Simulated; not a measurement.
# Ni2Yb5, PBE +U: a self-consistent calculation at fixed positions

Program: an electronic-structure code (development build), plane waves with its own PAW datasets. The cell is a known structure type with other elements put in, at an estimated volume. It was generated, and needn't be a real material.

## Input

Lengths are in Å, energies in eV and positions fractional. Keys for the starting density, mixing and convergence are left out.

```yaml
crystal:
  lattice:
    - [2.57854808, 4.46617655, 0.0]
    - [-2.57854808, 4.46617655, 0.0]
    - [0.0, -2.97745104, 7.19164757]
  atoms:
    - { symbol: Ni, position: [0.0727, 0.0727, 0.2181] }
    - { symbol: Ni, position: [0.9273, 0.9273, 0.7819] }
    - { symbol: Yb, position: [0.5, 0.5, 0.5] }
    - { symbol: Yb, position: [0.21, 0.21, 0.63] }
    - { symbol: Yb, position: [0.79, 0.79, 0.37] }
    - { symbol: Yb, position: [0.352, 0.352, 0.056] }
    - { symbol: Yb, position: [0.648, 0.648, 0.944] }
kpoints:
  mp_grid: { grid: [4, 4, 3], shift: [0.0, 0.0, 0.5] }
magnetization:
  spin_polarized: true
scf:
  occupations: { method: fermi_dirac, width: 0.0189 }
hamiltonian:
  pseudopotentials: { kind: paw }
  xc: pbe
  hubbard:
    projectors: all-electron-ortho-atomic
    sites:
      - { species: Ni, l: d, u_eff: 4.05 }
      - { species: Yb, l: f, u_eff: 5.39 }
basis:
  ecutwfc: 420
```

## Result

- Free energy: -80647.0374 eV per cell, -11521.0053 eV per atom (its zero depends on the PAW datasets)
- Energy extrapolated to zero smearing: -80647.0339 eV per cell
- Valence electrons: 156
- k-points at the start of the run: 17
- Spin: collinear, with every site's spin moment under 0.01 μB

Electrons near each atom are the smooth valence density's integral over a sphere (radii in Å: Ni 1.38, Yb 1.40). The spheres may overlap, only waves up to 11 Å⁻¹ are summed, and the values aren't ionic charges.

| Atom | Electrons |
|---|---|
| Ni 1 | 17.35 |
| Ni 2 | 17.35 |
| Yb 3 | 22.26 |
| Yb 4 | 22.24 |
| Yb 5 | 22.24 |
| Yb 6 | 22.20 |
| Yb 7 | 22.20 |

Long-wave Fourier components of the smooth valence density, as its integral over the cell times exp(-iG·r), in electrons:

| h k l | d, Å | Re | Im |
|---|---|---|---|
| 0 0 1 | 7.192 | -4.08 | 0.00 |
| 1 1 -1 | 4.373 | -4.99 | 0.00 |
| 0 1 0 | 4.373 | -4.98 | 0.00 |
| 1 0 0 | 4.373 | -4.98 | 0.00 |
| 1 1 0 | 4.127 | -6.46 | 0.00 |
| 0 1 -1 | 4.127 | -6.47 | 0.00 |
| 1 0 -1 | 4.127 | -6.47 | 0.00 |
| 0 0 2 | 3.596 | 16.0 | 0.00 |
| 0 1 1 | 3.440 | -0.41 | 0.00 |
| 1 0 1 | 3.440 | -0.41 | 0.00 |
| 1 1 -2 | 3.440 | -0.41 | 0.00 |
| 1 1 1 | 3.103 | -0.94 | 0.00 |
| 0 1 -2 | 3.103 | -0.92 | 0.00 |
| 1 0 -2 | 3.103 | -0.92 | 0.00 |

This state isn't known to be the ground state.
